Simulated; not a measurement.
# TiZn3, PBEsol with spin-orbit coupling: a self-consistent calculation at fixed positions

Program: an electronic-structure code (development build), plane waves with its own PAW datasets. The cell matches entry 1540232 of the Crystallography Open Database, at 0.970 times its volume per atom.

## Input

Lengths are in Å, energies in eV and positions fractional. Keys for the starting density, mixing and convergence are left out.

```yaml
crystal:
  lattice:
    - [2.99291922, 0.0, 0.0]
    - [0.0, 2.99291922, 0.0]
    - [0.0, 0.0, 2.99291922]
  atoms:
    - { symbol: Ti, position: [0.0, 0.0, 0.0], spin: 1, spin_axis: [0.09156, -0.24289, -0.96572] }
    - { symbol: Zn, position: [0.0, 0.5, 0.5] }
    - { symbol: Zn, position: [0.5, 0.0, 0.5] }
    - { symbol: Zn, position: [0.5, 0.5, 0.0] }
kpoints:
  mp_grid: { grid: [6, 6, 6], shift: [0.5, 0.5, 0.5] }
magnetization:
  noncollinear: true
  spin_orbit: true
scf:
  occupations: { method: gaussian, width: 0.0388 }
hamiltonian:
  pseudopotentials: { kind: paw_fr }
  xc: pbesol
basis:
  ecutwfc: 420
```

## Result

- Free energy: -12294.5726 eV per cell, -3073.6432 eV per atom (its zero depends on the PAW datasets)
- Energy extrapolated to zero smearing: -12294.5711 eV per cell
- Valence electrons: 48
- k-points at the start of the run: 108
- Spin: spinor wavefunctions
- Total spin moment of the cell: about (0.0, 0.0, 0.0) μB

Electrons near each atom are the smooth valence density's integral over a sphere (radii in Å: Ti 1.40, Zn 1.40). The spheres may overlap, only waves up to 11 Å⁻¹ are summed, and the values aren't ionic charges. The spin moments are the program's own, under a smooth weight round each atom that overlaps its neighbours', so an atom can show some of a neighbour's spin and they needn't add up to the total.

| Atom | Electrons | Spin moment (x, y, z), μB |
|---|---|---|
| Ti 1 | 14.91 | 0.00, 0.00, -0.01 |
| Zn 2 | 15.18 | 0.00, 0.00, -0.01 |
| Zn 3 | 15.18 | 0.00, 0.00, -0.01 |
| Zn 4 | 15.18 | 0.00, 0.00, -0.01 |

Long-wave Fourier components of the smooth valence density, as its integral over the cell times exp(-iG·r), in electrons:

| h k l | d, Å | Re | Im |
|---|---|---|---|
| 0 0 1 | 2.993 | -0.79 | 0.00 |
| 0 1 0 | 2.993 | -0.79 | 0.00 |
| 1 0 0 | 2.993 | -0.79 | 0.00 |
| 0 1 1 | 2.116 | -1.34 | 0.00 |
| 0 1 -1 | 2.116 | -1.34 | 0.00 |
| 1 0 1 | 2.116 | -1.34 | 0.00 |
| 1 0 -1 | 2.116 | -1.34 | 0.00 |
| 1 1 0 | 2.116 | -1.34 | 0.00 |
| 1 -1 0 | 2.116 | -1.34 | 0.00 |
| 1 1 1 | 1.728 | 20.3 | 0.00 |
| 1 1 -1 | 1.728 | 20.3 | 0.00 |
| 1 -1 1 | 1.728 | 20.3 | 0.00 |
| 1 -1 -1 | 1.728 | 20.3 | 0.00 |
| 0 0 2 | 1.496 | 17.1 | 0.00 |

This state isn't known to be the ground state.
